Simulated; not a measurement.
# O8Hg8, PBE: a self-consistent calculation at fixed positions

Program: an electronic-structure code (development build), plane waves with its own PAW datasets. The cell is disordered. It was generated, and needn't be a real material.

## Input

Lengths are in Å, energies in eV and positions fractional. Keys for the starting density, mixing and convergence are left out.

```yaml
crystal:
  lattice:
    - [6.328345, 0.311873, -1.014059]
    - [0.249069, 6.492315, -0.121232]
    - [-0.715528, -0.252143, 7.242438]
  atoms:
    - { symbol: O, position: [0.375764, 0.196308, 0.737001] }
    - { symbol: O, position: [0.914243, 0.892431, 0.061316] }
    - { symbol: O, position: [0.878592, 0.160811, 0.222373] }
    - { symbol: O, position: [0.497515, 0.897576, 0.677639] }
    - { symbol: O, position: [0.808339, 0.760312, 0.790328] }
    - { symbol: O, position: [0.916608, 0.194442, 0.514707] }
    - { symbol: O, position: [0.723327, 0.960048, 0.529406] }
    - { symbol: O, position: [0.465072, 0.248904, 0.039519] }
    - { symbol: Hg, position: [0.553309, 0.620162, 0.969198] }
    - { symbol: Hg, position: [0.778726, 0.215726, 0.861036] }
    - { symbol: Hg, position: [0.294934, 0.239555, 0.323822] }
    - { symbol: Hg, position: [0.63979, 0.510765, 0.524944] }
    - { symbol: Hg, position: [0.128057, 0.510703, 0.617512] }
    - { symbol: Hg, position: [0.101009, 0.534848, 0.018202] }
    - { symbol: Hg, position: [0.165988, 0.927245, 0.83402] }
    - { symbol: Hg, position: [0.215113, 0.811255, 0.366202] }
kpoints:
  mp_grid: { grid: [3, 3, 3], shift: [0.0, 0.5, 0.0] }
magnetization:
  spin_polarized: false
scf:
  occupations: { method: fermi_dirac }
  lower_state_search: "off"
hamiltonian:
  pseudopotentials: { kind: paw }
  xc: pbe
basis:
  ecutwfc: 420
```

## Result

- Free energy: -115015.7133 eV per cell, -7188.4821 eV per atom (its zero depends on the PAW datasets)
- Energy extrapolated to zero smearing: -115015.5289 eV per cell
- Valence electrons: 208
- k-points at the start of the run: 14
- Spin: not polarised

Electrons near each atom are the smooth valence density's integral over a sphere (radii in Å: O 0.95, Hg 1.40). The spheres may overlap, only waves up to 11 Å⁻¹ are summed, and the values aren't ionic charges.

| Atom | Electrons |
|---|---|
| O 1 | 5.28 |
| O 2 | 5.28 |
| O 3 | 5.20 |
| O 4 | 5.24 |
| O 5 | 5.30 |
| O 6 | 5.24 |
| O 7 | 5.19 |
| O 8 | 5.26 |
| Hg 9 | 18.39 |
| Hg 10 | 18.37 |
| Hg 11 | 18.40 |
| Hg 12 | 18.40 |
| Hg 13 | 18.48 |
| Hg 14 | 18.47 |
| Hg 15 | 18.36 |
| Hg 16 | 18.42 |

Long-wave Fourier components of the smooth valence density, as its integral over the cell times exp(-iG·r), in electrons:

| h k l | d, Å | Re | Im |
|---|---|---|---|
| 0 0 1 | 7.035 | 4.02 | 24.9 |
| 0 1 0 | 6.468 | -16.6 | 0.49 |
| 1 0 0 | 6.185 | 9.13 | -20.7 |
| 1 0 -1 | 5.364 | 25.7 | 7.10 |
| 0 1 -1 | 4.848 | 8.53 | 5.91 |
| 0 1 1 | 4.680 | -6.04 | 2.69 |
| 1 1 0 | 4.654 | 19.6 | 1.30 |
| 1 1 -1 | 4.334 | 2.99 | 3.06 |
| 1 -1 0 | 4.307 | -4.68 | -5.47 |
| 1 0 1 | 4.155 | -14.2 | 9.42 |
| 1 -1 -1 | 3.950 | 2.71 | 16.5 |
| 1 1 1 | 3.546 | 13.4 | 10.5 |
| 0 0 2 | 3.518 | 22.5 | 22.9 |
| 1 0 -2 | 3.455 | -19.6 | 25.2 |

This state isn't known to be the ground state.
